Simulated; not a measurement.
# Sb2Te2S, r2SCAN: a self-consistent calculation at fixed positions

Program: an electronic-structure code (development build), plane waves with its own PAW datasets. The cell is a known structure type with other elements put in, at an estimated volume. It was generated, and needn't be a real material.

## Input

Lengths are in Å, energies in eV and positions fractional. Keys for the starting density, mixing and convergence are left out.

```yaml
crystal:
  lattice:
    - [2.050466, 3.551506, 0.0]
    - [-2.050466, 3.551506, 0.0]
    - [0.0, -2.367671, 9.771536]
  atoms:
    - { symbol: Sb, position: [0.3942, 0.3942, 0.1826] }
    - { symbol: Sb, position: [0.6058, 0.6058, 0.8174] }
    - { symbol: Te, position: [0.7854, 0.7854, 0.3562] }
    - { symbol: Te, position: [0.2146, 0.2146, 0.6438] }
    - { symbol: S, position: [0.0, 0.0, 0.0] }
kpoints:
  mp_grid: { grid: [5, 5, 2], shift: [0.0, 0.0, 0.0] }
magnetization:
  spin_polarized: false
scf:
  occupations: { method: gaussian, width: 0.0219 }
  lower_state_search: "off"
hamiltonian:
  pseudopotentials: { kind: paw }
  xc: r2scan
basis:
  ecutwfc: 500
```

## Result

- Free energy: -27894.4146 eV per cell, -5578.8829 eV per atom (its zero depends on the PAW datasets)
- Energy extrapolated to zero smearing: -27894.4144 eV per cell
- Valence electrons: 68
- k-points at the start of the run: 18
- Spin: not polarised

Electrons near each atom are the smooth valence density's integral over a sphere (radii in Å: Sb 1.40, Te 1.40, S 1.32). The spheres may overlap, only waves up to 11 Å⁻¹ are summed, and the values aren't ionic charges.

| Atom | Electrons |
|---|---|
| Sb 1 | 12.91 |
| Sb 2 | 12.91 |
| Te 3 | 14.11 |
| Te 4 | 14.11 |
| S 5 | 5.21 |

Long-wave Fourier components of the smooth valence density, as its integral over the cell times exp(-iG·r), in electrons:

| h k l | d, Å | Re | Im |
|---|---|---|---|
| 0 0 1 | 9.771 | -1.50 | 0.00 |
| 0 0 2 | 4.886 | -17.1 | 0.00 |
| 0 1 0 | 3.526 | -7.61 | 0.00 |
| 1 0 0 | 3.526 | -7.61 | 0.00 |
| 1 1 -1 | 3.526 | -7.61 | 0.00 |
| 1 1 0 | 3.452 | -11.0 | 0.00 |
| 0 1 -1 | 3.452 | -11.0 | 0.00 |
| 1 0 -1 | 3.452 | -11.0 | 0.00 |
| 0 0 3 | 3.257 | 3.37 | 0.00 |
| 1 1 -2 | 3.196 | -1.00 | 0.00 |
| 0 1 1 | 3.196 | -0.99 | 0.00 |
| 1 0 1 | 3.196 | -0.99 | 0.00 |
| 0 1 -2 | 3.038 | 37.2 | 0.00 |
| 1 0 -2 | 3.038 | 37.2 | 0.00 |

This state isn't known to be the ground state.
